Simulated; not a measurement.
# Sr2CoAlO6, revPBE: a self-consistent calculation at fixed positions

Program: an electronic-structure code (development build), plane waves with its own PAW datasets. The cell is a known structure type with other elements put in, at an estimated volume. It was generated, and needn't be a real material.

## Input

Lengths are in Å, energies in eV and positions fractional. Keys for the starting density, mixing and convergence are left out.

```yaml
crystal:
  lattice:
    - [0.0, 5.524297, 0.0]
    - [5.524297, 0.0, 0.0]
    - [2.762148, 2.762148, -3.919367]
  atoms:
    - { symbol: Sr, position: [0.75, 0.25, 0.5] }
    - { symbol: Sr, position: [0.25, 0.75, 0.5] }
    - { symbol: Co, position: [0.5, 0.5, 0.0] }
    - { symbol: Al, position: [0.0, 0.0, 0.0] }
    - { symbol: O, position: [0.235, 0.235, 0.53] }
    - { symbol: O, position: [0.765, 0.765, 0.47] }
    - { symbol: O, position: [0.248, 0.248, 0.0] }
    - { symbol: O, position: [0.248, 0.752, 0.0] }
    - { symbol: O, position: [0.752, 0.752, 0.0] }
    - { symbol: O, position: [0.752, 0.248, 0.0] }
kpoints:
  mp_grid: { grid: [4, 4, 5], shift: [0.0, 0.0, 0.5] }
magnetization:
  spin_polarized: false
scf:
  occupations: { method: fermi_dirac }
  lower_state_search: "off"
hamiltonian:
  pseudopotentials: { kind: paw }
  xc: revpbe
basis:
  ecutwfc: 420
```

## Result

- Free energy: -16185.3712 eV per cell, -1618.5371 eV per atom (its zero depends on the PAW datasets)
- Energy extrapolated to zero smearing: -16185.2097 eV per cell
- Valence electrons: 76
- k-points at the start of the run: 27
- Spin: not polarised

Electrons near each atom are the smooth valence density's integral over a sphere (radii in Å: Sr 1.40, Co 1.39, Al 1.40, O 0.95). The spheres may overlap, only waves up to 11 Å⁻¹ are summed, and the values aren't ionic charges.

| Atom | Electrons |
|---|---|
| Sr 1 | 8.03 |
| Sr 2 | 8.03 |
| Co 3 | 17.05 |
| Al 4 | 3.76 |
| O 5 | 5.65 |
| O 6 | 5.65 |
| O 7 | 5.63 |
| O 8 | 5.63 |
| O 9 | 5.63 |
| O 10 | 5.63 |

Long-wave Fourier components of the smooth valence density, as its integral over the cell times exp(-iG·r), in electrons:

| h k l | d, Å | Re | Im |
|---|---|---|---|
| 0 1 1 | 4.516 | -11.8 | 0.00 |
| 1 0 1 | 4.516 | -11.8 | 0.00 |
| 0 1 0 | 4.516 | -11.8 | 0.00 |
| 1 0 0 | 4.516 | -11.8 | 0.00 |
| 0 0 1 | 3.919 | 13.1 | 0.00 |
| 1 1 1 | 3.906 | 12.9 | 0.00 |
| 1 -1 0 | 3.906 | 12.9 | 0.00 |
| 1 1 0 | 2.767 | 12.1 | 0.00 |
| 1 1 2 | 2.767 | 12.1 | 0.00 |
| 1 -1 1 | 2.767 | 12.1 | 0.00 |
| 1 -1 -1 | 2.767 | 12.1 | 0.00 |
| 0 2 1 | 2.762 | 12.0 | 0.00 |
| 2 0 1 | 2.762 | 12.0 | 0.00 |
| 0 1 -1 | 2.362 | -12.7 | 0.00 |

This state isn't known to be the ground state.
